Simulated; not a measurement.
# GeFSc3, PBE: a self-consistent calculation at fixed positions

Program: an electronic-structure code (development build), plane waves with its own PAW datasets. The cell is a known structure type with other elements put in, at an estimated volume. It was generated, and needn't be a real material.

## Input

Lengths are in Å, energies in eV and positions fractional. Keys for the starting density, mixing and convergence are left out.

```yaml
crystal:
  lattice:
    - [4.38642, 0.0, 0.0]
    - [0.0, 4.38642, 0.0]
    - [0.0, 0.0, 4.38642]
  atoms:
    - { symbol: Ge, position: [0.0, 0.0, 0.0] }
    - { symbol: F, position: [0.5, 0.5, 0.5] }
    - { symbol: Sc, position: [0.5, 0.5, 0.0] }
    - { symbol: Sc, position: [0.0, 0.5, 0.5] }
    - { symbol: Sc, position: [0.5, 0.0, 0.5] }
kpoints:
  mp_grid: { grid: [4, 4, 4], shift: [0.5, 0.5, 0.5] }
magnetization:
  spin_polarized: false
scf:
  occupations: { method: fermi_dirac, width: 0.0129 }
  lower_state_search: "off"
hamiltonian:
  pseudopotentials: { kind: paw }
  xc: pbe
basis:
  ecutwfc: 420
```

## Result

- Free energy: -11513.1233 eV per cell, -2302.6247 eV per atom (its zero depends on the PAW datasets)
- Energy extrapolated to zero smearing: -11513.1190 eV per cell
- Valence electrons: 54
- k-points at the start of the run: 4
- Spin: not polarised

Electrons near each atom are the smooth valence density's integral over a sphere (radii in Å: Ge 1.40, F 0.96, Sc 1.40). The spheres may overlap, only waves up to 11 Å⁻¹ are summed, and the values aren't ionic charges.

| Atom | Electrons |
|---|---|
| Ge 1 | 12.85 |
| F 2 | 6.83 |
| Sc 3 | 9.77 |
| Sc 4 | 9.77 |
| Sc 5 | 9.77 |

Long-wave Fourier components of the smooth valence density, as its integral over the cell times exp(-iG·r), in electrons:

| h k l | d, Å | Re | Im |
|---|---|---|---|
| 0 0 1 | 4.386 | -2.65 | 0.00 |
| 0 1 0 | 4.386 | -2.65 | 0.00 |
| 1 0 0 | 4.386 | -2.65 | 0.00 |
| 0 1 1 | 3.102 | 8.66 | 0.00 |
| 0 1 -1 | 3.102 | 8.66 | 0.00 |
| 1 0 1 | 3.102 | 8.66 | 0.00 |
| 1 0 -1 | 3.102 | 8.66 | 0.00 |
| 1 1 0 | 3.102 | 8.66 | 0.00 |
| 1 -1 0 | 3.102 | 8.66 | 0.00 |
| 1 1 1 | 2.533 | 20.1 | 0.00 |
| 1 1 -1 | 2.533 | 20.1 | 0.00 |
| 1 -1 1 | 2.533 | 20.1 | 0.00 |
| 1 -1 -1 | 2.533 | 20.1 | 0.00 |
| 0 0 2 | 2.193 | 26.0 | 0.00 |

This state isn't known to be the ground state.
